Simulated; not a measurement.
# PbTiO3, a composed functional: a self-consistent calculation at fixed positions

Program: an electronic-structure code (development build), plane waves with its own PAW datasets. The cell is strained, with displaced atoms. It was generated, and needn't be a real material.

## Input

Lengths are in Å, energies in eV and positions fractional. Keys for the starting density, mixing and convergence are left out.

```yaml
crystal:
  lattice:
    - [3.923195, -0.015918, 0.023414]
    - [-0.015918, 3.953187, 0.035501]
    - [0.023414, 0.035501, 3.965747]
  atoms:
    - { symbol: Pb, position: [0.00735, 0.012778, 0.959466] }
    - { symbol: Ti, position: [0.510497, 0.478327, 0.517961], spin: 1.0 }
    - { symbol: O, position: [0.958249, 0.502243, 0.500766] }
    - { symbol: O, position: [0.500719, 0.015472, 0.508373] }
    - { symbol: O, position: [0.503884, 0.489517, 0.990273] }
kpoints:
  mp_grid: { grid: [3, 3, 3], shift: [0, 0, 0] }
magnetization:
  spin_polarized: true
scf:
  occupations: { method: gaussian, width: 0.2435 }
hamiltonian:
  pseudopotentials: { kind: paw }
  xc:
    exchange: hjs_pbesol
    correlation: pbesol
    exx: { coeff: 0.293, omega: 0.214 }
basis:
  ecutwfc: 420
```

## Result

The hybrid ran on the mesh above. Its free energy and density were then corrected to a 5×5×5 mesh, by adding the change that a PBEsol run showed between the two meshes.

- Free energy: -15979.5844 eV per cell, -3195.9169 eV per atom (its zero depends on the PAW datasets)
- Valence electrons: 44
- k-points at the start of the run: 14
- Spin: collinear, with every site's spin moment under 0.01 μB

Electrons near each atom are the smooth valence density's integral over a sphere (radii in Å: Pb 1.40, Ti 1.40, O 0.95). The spheres may overlap, only waves up to 11 Å⁻¹ are summed, and the values aren't ionic charges.

| Atom | Electrons |
|---|---|
| Pb 1 | 11.76 |
| Ti 2 | 12.27 |
| O 3 | 5.78 |
| O 4 | 5.76 |
| O 5 | 5.74 |

Long-wave Fourier components of the smooth valence density, as the integral over the cell of the density times exp(-iG·r), in electrons:

| h k l | d, Å | Re | Im |
|---|---|---|---|
| 0 0 1 | 3.965 | -4.56 | 3.93 |
| 0 1 0 | 3.953 | -4.30 | -2.69 |
| 1 0 0 | 3.923 | -4.52 | 1.66 |
| 0 1 1 | 2.825 | 9.36 | 1.38 |
| 1 0 1 | 2.805 | 9.21 | -1.35 |
| 1 -1 0 | 2.796 | 9.32 | -3.15 |
| 0 1 -1 | 2.774 | 8.63 | -0.40 |
| 1 1 0 | 2.773 | 9.28 | -0.83 |
| 1 0 -1 | 2.772 | 9.06 | -2.27 |
| 1 1 1 | 2.295 | 10.5 | 1.63 |
| 1 -1 -1 | 2.289 | 10.3 | 0.34 |
| 1 -1 1 | 2.280 | 10.5 | 4.30 |
| 1 1 -1 | 2.250 | 9.99 | -2.29 |
| 0 0 2 | 1.982 | 17.2 | 1.05 |

This state isn't known to be the ground state. A hybrid can settle in a wrong state on a partly filled d or f shell, so these values are doubtful.
